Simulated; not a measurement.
# Pd8Na6Mn, r2SCAN: a self-consistent calculation at fixed positions

Program: an electronic-structure code (development build), plane waves with its own PAW datasets. The cell is a known structure type with other elements put in, at an estimated volume. It was generated, and needn't be a real material.

## Input

Lengths are in Å, energies in eV and positions fractional. Keys for the starting density, mixing and convergence are left out.

```yaml
crystal:
  lattice:
    - [0.0, 5.04828, 5.04828]
    - [5.04828, 0.0, 5.04828]
    - [5.04828, 5.04828, 0.0]
  atoms:
    - { symbol: Pd, position: [0.25, 0.25, 0.25] }
    - { symbol: Pd, position: [0.75, 0.75, 0.75] }
    - { symbol: Na, position: [0.5, 0.0, 0.0] }
    - { symbol: Na, position: [0.5, 0.0, 0.5] }
    - { symbol: Na, position: [0.0, 0.5, 0.5] }
    - { symbol: Na, position: [0.0, 0.5, 0.0] }
    - { symbol: Na, position: [0.5, 0.5, 0.0] }
    - { symbol: Na, position: [0.0, 0.0, 0.5] }
    - { symbol: Pd, position: [0.7713, 0.2287, 0.2287] }
    - { symbol: Pd, position: [0.2287, 0.7713, 0.2287] }
    - { symbol: Pd, position: [0.2287, 0.7713, 0.7713] }
    - { symbol: Pd, position: [0.7713, 0.2287, 0.7713] }
    - { symbol: Pd, position: [0.2287, 0.2287, 0.7713] }
    - { symbol: Pd, position: [0.7713, 0.7713, 0.2287] }
    - { symbol: Mn, position: [0.0, 0.0, 0.0] }
kpoints:
  mp_grid: { grid: [3, 3, 3], shift: [0.0, 0.0, 0.0] }
magnetization:
  spin_polarized: false
scf:
  occupations: { method: fermi_dirac }
  lower_state_search: "off"
hamiltonian:
  pseudopotentials: { kind: paw }
  xc: r2scan
basis:
  ecutwfc: 500
```

## Result

- Free energy: -68710.1935 eV per cell, -4580.6796 eV per atom (its zero depends on the PAW datasets)
- Energy extrapolated to zero smearing: -68709.9557 eV per cell
- Valence electrons: 213
- k-points at the start of the run: 4
- Spin: not polarised

Electrons near each atom are the smooth valence density's integral over a sphere (radii in Å: Pd 1.40, Na 1.40, Mn 1.40). The spheres may overlap, only waves up to 11 Å⁻¹ are summed, and the values aren't ionic charges.

| Atom | Electrons |
|---|---|
| Pd 1 | 17.27 |
| Pd 2 | 17.27 |
| Na 3 | 8.86 |
| Na 4 | 8.86 |
| Na 5 | 8.86 |
| Na 6 | 8.86 |
| Na 7 | 8.86 |
| Na 8 | 8.86 |
| Pd 9 | 17.30 |
| Pd 10 | 17.30 |
| Pd 11 | 17.30 |
| Pd 12 | 17.30 |
| Pd 13 | 17.30 |
| Pd 14 | 17.30 |
| Mn 15 | 15.28 |

Long-wave Fourier components of the smooth valence density, as its integral over the cell times exp(-iG·r), in electrons:

| h k l | d, Å | Re | Im |
|---|---|---|---|
| 0 0 1 | 5.829 | 26.2 | 0.00 |
| 0 1 0 | 5.829 | 26.2 | 0.00 |
| 1 0 0 | 5.829 | 26.2 | 0.00 |
| 1 1 1 | 5.829 | 26.2 | 0.00 |
| 0 1 1 | 5.048 | -1.75 | 0.00 |
| 1 0 1 | 5.048 | -1.75 | 0.00 |
| 1 1 0 | 5.048 | -1.75 | 0.00 |
| 0 1 -1 | 3.570 | -0.86 | 0.00 |
| 1 0 -1 | 3.570 | -0.86 | 0.00 |
| 1 1 2 | 3.570 | -0.86 | 0.00 |
| 1 2 1 | 3.570 | -0.86 | 0.00 |
| 1 -1 0 | 3.570 | -0.86 | 0.00 |
| 2 1 1 | 3.570 | -0.86 | 0.00 |
| 0 1 2 | 3.044 | 7.43 | 0.00 |

This state isn't known to be the ground state.
